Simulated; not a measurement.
# NAuCa3, a composed functional: a self-consistent calculation at fixed positions

Program: an electronic-structure code (development build), plane waves with its own PAW datasets. The cell is strained, with displaced atoms. It was generated, and needn't be a real material.

## Input

Lengths are in Å, energies in eV and positions fractional. Keys for the starting density, mixing and convergence are left out.

```yaml
crystal:
  lattice:
    - [4.888138, 0.023408, -0.019752]
    - [0.023408, 4.735177, 0.030243]
    - [-0.019752, 0.030243, 4.745189]
  atoms:
    - { symbol: "N", position: [0.510161, 0.482362, 0.507456] }
    - { symbol: Au, position: [0.004085, 0.96746, 0.99123] }
    - { symbol: Ca, position: [0.000415, 0.453177, 0.501029] }
    - { symbol: Ca, position: [0.47739, 0.069667, 0.458819] }
    - { symbol: Ca, position: [0.504064, 0.5285, 0.050892] }
kpoints:
  mp_grid: { grid: [2, 2, 2], shift: [0, 0, 0] }
magnetization:
  spin_polarized: false
scf:
  occupations: { method: methfessel_paxton, width: 0.1945 }
hamiltonian:
  pseudopotentials: { kind: paw }
  xc: { preset: r2scan0, exx: 0.391 }
basis:
  ecutwfc: 500
```

## Result

The hybrid ran on the mesh above. Its free energy and density were then corrected to a 4×4×4 mesh, by adding the change that an r2SCAN run showed between the two meshes.

- Free energy: -19009.7846 eV per cell, -3801.9569 eV per atom (its zero depends on the PAW datasets)
- Valence electrons: 54
- k-points at the start of the run: 8
- Spin: not polarised

Electrons near each atom are the smooth valence density's integral over a sphere (radii in Å: N 1.02, Au 1.40, Ca 1.40). The spheres may overlap, only waves up to 11 Å⁻¹ are summed, and the values aren't ionic charges.

| Atom | Electrons |
|---|---|
| N 1 | 4.95 |
| Au 2 | 17.84 |
| Ca 3 | 8.48 |
| Ca 4 | 8.84 |
| Ca 5 | 8.60 |

Long-wave Fourier components of the smooth valence density, as the integral over the cell of the density times exp(-iG·r), in electrons:

| h k l | d, Å | Re | Im |
|---|---|---|---|
| 1 0 0 | 4.888 | 3.48 | -1.02 |
| 0 0 1 | 4.745 | 3.34 | -3.16 |
| 0 1 0 | 4.735 | 2.93 | -1.35 |
| 1 0 -1 | 3.419 | 11.2 | -3.66 |
| 1 1 0 | 3.418 | 11.1 | 1.29 |
| 1 0 1 | 3.390 | 10.8 | 4.45 |
| 1 -1 0 | 3.384 | 11.6 | -4.33 |
| 0 1 1 | 3.373 | 10.9 | 9.31 |
| 0 1 -1 | 3.330 | 11.8 | 7.37 |
| 1 1 1 | 2.778 | 22.0 | 1.15 |
| 1 -1 -1 | 2.775 | 21.7 | -0.07 |
| 1 1 -1 | 2.769 | 22.1 | 0.41 |
| 1 -1 1 | 2.736 | 20.9 | 0.30 |
| 2 0 0 | 2.444 | 26.0 | 0.19 |

This state isn't known to be the ground state.
